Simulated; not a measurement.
# V3Lu4Pb2, r2SCAN +U: a self-consistent calculation at fixed positions

Program: an electronic-structure code (development build), plane waves with its own PAW datasets. The cell is a crystal's, with a point defect. It was generated, and needn't be a real material.

## Input

Lengths are in Å, energies in eV and positions fractional. Keys for the starting density, mixing and convergence are left out.

```yaml
crystal:
  lattice:
    - [7.608647, -0.003021, -0.003793]
    - [-0.003021, 7.59988, 0.000428]
    - [-0.001755, 0.000198, 3.514289]
  atoms:
    - { symbol: V, position: [0.372549, 0.864529, 0.018872] }
    - { symbol: V, position: [0.118252, 0.370905, 0.013036] }
    - { symbol: V, position: [0.626771, 0.124462, 0.011573] }
    - { symbol: Lu, position: [0.18743, 0.67458, 0.48554] }
    - { symbol: Lu, position: [0.327978, 0.152944, 0.509695] }
    - { symbol: Lu, position: [0.837858, 0.323151, 0.491689] }
    - { symbol: Lu, position: [0.669667, 0.848681, 0.505629] }
    - { symbol: Pb, position: [0.983093, 0.988023, 0.963582] }
    - { symbol: Pb, position: [0.498524, 0.501517, 0.929934] }
kpoints:
  mp_grid: { grid: [3, 3, 5], shift: [0.0, 0.0, 0.0] }
magnetization:
  spin_polarized: false
scf:
  occupations: { method: gaussian, width: 0.0422 }
  lower_state_search: "off"
hamiltonian:
  pseudopotentials: { kind: paw }
  xc: r2scan
  hubbard: { projectors: atomic, sites: [{ species: V, l: d, u_eff: 1.88 }] }
basis:
  ecutwfc: 500
```

## Result

- Free energy: -91557.9083 eV per cell, -10173.1009 eV per atom (its zero depends on the PAW datasets)
- Energy extrapolated to zero smearing: -91557.9043 eV per cell
- Valence electrons: 167
- k-points at the start of the run: 23
- Spin: not polarised

Electrons near each atom are the smooth valence density's integral over a sphere (radii in Å: V 1.40, Lu 1.40, Pb 1.40). The spheres may overlap, only waves up to 11 Å⁻¹ are summed, and the values aren't ionic charges.

| Atom | Electrons |
|---|---|
| V 1 | 12.29 |
| V 2 | 12.05 |
| V 3 | 12.23 |
| Lu 4 | 23.05 |
| Lu 5 | 23.06 |
| Lu 6 | 23.00 |
| Lu 7 | 23.03 |
| Pb 8 | 12.21 |
| Pb 9 | 12.18 |

Eigenvalues of the Hubbard occupation matrices (for one spin):

- V 1 3d: 0.29 0.46 0.49 0.53 0.73
- V 2 3d: 0.21 0.28 0.35 0.72 0.79
- V 3 3d: 0.32 0.40 0.45 0.55 0.77

Long-wave Fourier components of the smooth valence density, as its integral over the cell times exp(-iG·r), in electrons:

| h k l | d, Å | Re | Im |
|---|---|---|---|
| 1 0 0 | 7.609 | -9.14 | -8.84 |
| 0 1 0 | 7.600 | 14.1 | -7.39 |
| 1 -1 0 | 5.379 | -24.3 | 16.5 |
| 1 1 0 | 5.375 | -5.47 | -0.62 |
| 2 0 0 | 3.804 | -24.7 | -4.28 |
| 0 2 0 | 3.800 | -19.1 | 10.6 |
| 0 0 1 | 3.514 | -30.5 | 2.39 |
| 2 -1 0 | 3.403 | -34.6 | 9.40 |
| 2 1 0 | 3.401 | 28.5 | 2.15 |
| 1 -2 0 | 3.401 | 34.0 | -7.01 |
| 1 2 0 | 3.398 | -41.6 | 12.7 |
| 1 0 -1 | 3.192 | -2.98 | -0.67 |
| 0 1 1 | 3.190 | 2.37 | -4.97 |
| 0 1 -1 | 3.190 | 1.13 | -4.72 |

This state isn't known to be the ground state.
